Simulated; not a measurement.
# O6Bi2Ag2, r2SCAN: a self-consistent calculation at fixed positions

Program: an electronic-structure code (development build), plane waves with its own PAW datasets. The cell matches entry 1509237 of the Crystallography Open Database, at 1.002 times its volume per atom.

## Input

Lengths are in Å, energies in eV and positions fractional. Keys for the starting density, mixing and convergence are left out.

```yaml
crystal:
  lattice:
    - [5.644449, 0.0, 0.0]
    - [-2.822224, 4.888237, 0.0]
    - [0.0, -3.258821, 5.375955]
  atoms:
    - { symbol: O, position: [0.5375, 0.479, 0.7815] }
    - { symbol: O, position: [0.3025, 0.84, 0.7815] }
    - { symbol: O, position: [0.9415, 0.244, 0.7815] }
    - { symbol: O, position: [0.4625, 0.521, 0.2185] }
    - { symbol: O, position: [0.6975, 0.16, 0.2185] }
    - { symbol: O, position: [0.0585, 0.756, 0.2185] }
    - { symbol: Bi, position: [0.3404, 0.6808, 0.0212] }
    - { symbol: Bi, position: [0.6596, 0.3192, 0.9788] }
    - { symbol: Ag, position: [0.1312, 0.2624, 0.3936] }
    - { symbol: Ag, position: [0.8688, 0.7376, 0.6064] }
kpoints:
  mp_grid: { grid: [4, 4, 4], shift: [0.0, 0.0, 0.5] }
magnetization:
  spin_polarized: false
scf:
  occupations: { method: fermi_dirac, width: 0.0249 }
  lower_state_search: "off"
hamiltonian:
  pseudopotentials: { kind: paw }
  xc: r2scan
basis:
  ecutwfc: 500
```

## Result

- Free energy: -43432.4619 eV per cell, -4343.2462 eV per atom (its zero depends on the PAW datasets)
- Energy extrapolated to zero smearing: -43432.4590 eV per cell
- Valence electrons: 104
- k-points at the start of the run: 12
- Spin: not polarised

Electrons near each atom are the smooth valence density's integral over a sphere (radii in Å: O 0.95, Bi 1.40, Ag 1.40). The spheres may overlap, only waves up to 11 Å⁻¹ are summed, and the values aren't ionic charges.

| Atom | Electrons |
|---|---|
| O 1 | 5.66 |
| O 2 | 5.66 |
| O 3 | 5.66 |
| O 4 | 5.66 |
| O 5 | 5.66 |
| O 6 | 5.66 |
| Bi 7 | 13.09 |
| Bi 8 | 13.09 |
| Ag 9 | 17.84 |
| Ag 10 | 17.84 |

Long-wave Fourier components of the smooth valence density, as its integral over the cell times exp(-iG·r), in electrons:

| h k l | d, Å | Re | Im |
|---|---|---|---|
| 0 0 1 | 5.376 | 3.75 | 0.00 |
| 0 1 -1 | 4.678 | 5.86 | 0.00 |
| 1 0 0 | 4.678 | 5.86 | 0.00 |
| 1 -1 0 | 4.678 | 5.86 | 0.00 |
| 0 1 0 | 4.180 | -15.3 | 0.00 |
| 1 0 -1 | 4.180 | -15.3 | 0.00 |
| 1 -1 1 | 4.180 | -15.3 | 0.00 |
| 0 1 -2 | 3.110 | -33.5 | 0.00 |
| 1 0 1 | 3.110 | -33.5 | 0.00 |
| 1 -1 -1 | 3.110 | -33.5 | 0.00 |
| 1 1 -1 | 2.822 | 27.0 | 0.00 |
| 1 -2 1 | 2.822 | 27.0 | 0.00 |
| 2 -1 0 | 2.822 | 27.0 | 0.00 |
| 0 1 1 | 2.692 | -15.5 | 0.00 |

This state isn't known to be the ground state.
